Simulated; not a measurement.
# O6Dy4Si2, a composed functional: a self-consistent calculation at fixed positions

Program: an electronic-structure code (development build), plane waves with its own PAW datasets. The cell is a known structure type with other elements put in, at an estimated volume. It was generated, and needn't be a real material.

## Input

Lengths are in Å, energies in eV and positions fractional. Keys for the starting density, mixing and convergence are left out.

```yaml
crystal:
  lattice:
    - [0.0, 6.2717031, 0.0]
    - [5.4405134, -3.13585104, 0.0]
    - [0.0, 0.0, -5.43470088]
  atoms:
    - { symbol: O, position: [0.462, 0.282, 0.55] }
    - { symbol: O, position: [0.538, 0.718, 0.05] }
    - { symbol: O, position: [0.18, 0.718, 0.55] }
    - { symbol: O, position: [0.82, 0.282, 0.05] }
    - { symbol: O, position: [0.1, 0.0, 0.14] }
    - { symbol: O, position: [0.9, 0.0, 0.64] }
    - { symbol: Dy, position: [0.48, 0.32, 0.0] }
    - { symbol: Dy, position: [0.52, 0.68, 0.5] }
    - { symbol: Dy, position: [0.16, 0.68, 0.0] }
    - { symbol: Dy, position: [0.84, 0.32, 0.5] }
    - { symbol: Si, position: [0.164, 0.0, 0.463] }
    - { symbol: Si, position: [0.836, 0.0, 0.963] }
kpoints:
  mp_grid: { grid: [4, 4, 4], shift: [0.0, 0.5, 0.0] }
magnetization:
  spin_polarized: false
scf:
  occupations: { method: fermi_dirac }
  lower_state_search: "off"
hamiltonian:
  pseudopotentials: { kind: paw }
  xc: { exchange: rpbe, correlation: lyp }
basis:
  ecutwfc: 420
```

## Result

- Free energy: -47125.3407 eV per cell, -3927.1117 eV per atom (its zero depends on the PAW datasets)
- Energy extrapolated to zero smearing: -47124.0628 eV per cell
- Valence electrons: 124
- k-points at the start of the run: 18
- Spin: not polarised

Electrons near each atom are the smooth valence density's integral over a sphere (radii in Å: O 0.95, Dy 1.40, Si 1.40). The spheres may overlap, only waves up to 11 Å⁻¹ are summed, and the values aren't ionic charges.

| Atom | Electrons |
|---|---|
| O 1 | 5.72 |
| O 2 | 5.72 |
| O 3 | 5.72 |
| O 4 | 5.72 |
| O 5 | 5.80 |
| O 6 | 5.80 |
| Dy 7 | 18.10 |
| Dy 8 | 18.10 |
| Dy 9 | 18.10 |
| Dy 10 | 18.10 |
| Si 11 | 4.33 |
| Si 12 | 4.33 |

Long-wave Fourier components of the smooth valence density, as its integral over the cell times exp(-iG·r), in electrons:

| h k l | d, Å | Re | Im |
|---|---|---|---|
| 0 1 0 | 5.441 | -17.2 | 0.00 |
| 1 -1 0 | 5.434 | -10.0 | 0.00 |
| 1 0 0 | 5.434 | -10.0 | 0.00 |
| 1 0 1 | 3.843 | -1.69 | -18.7 |
| 1 0 -1 | 3.843 | 1.69 | -18.7 |
| 1 -1 1 | 3.843 | -1.69 | -18.7 |
| 1 -1 -1 | 3.843 | 1.69 | -18.7 |
| 1 -2 0 | 3.140 | 37.8 | 0.00 |
| 1 1 0 | 3.140 | 37.8 | 0.00 |
| 2 -1 0 | 3.136 | -43.3 | 0.00 |
| 0 2 0 | 2.720 | -36.1 | 0.00 |
| 1 -2 1 | 2.719 | -8.30 | 27.9 |
| 1 -2 -1 | 2.719 | 8.30 | 27.9 |
| 1 1 1 | 2.719 | -8.30 | 27.9 |

This state isn't known to be the ground state.
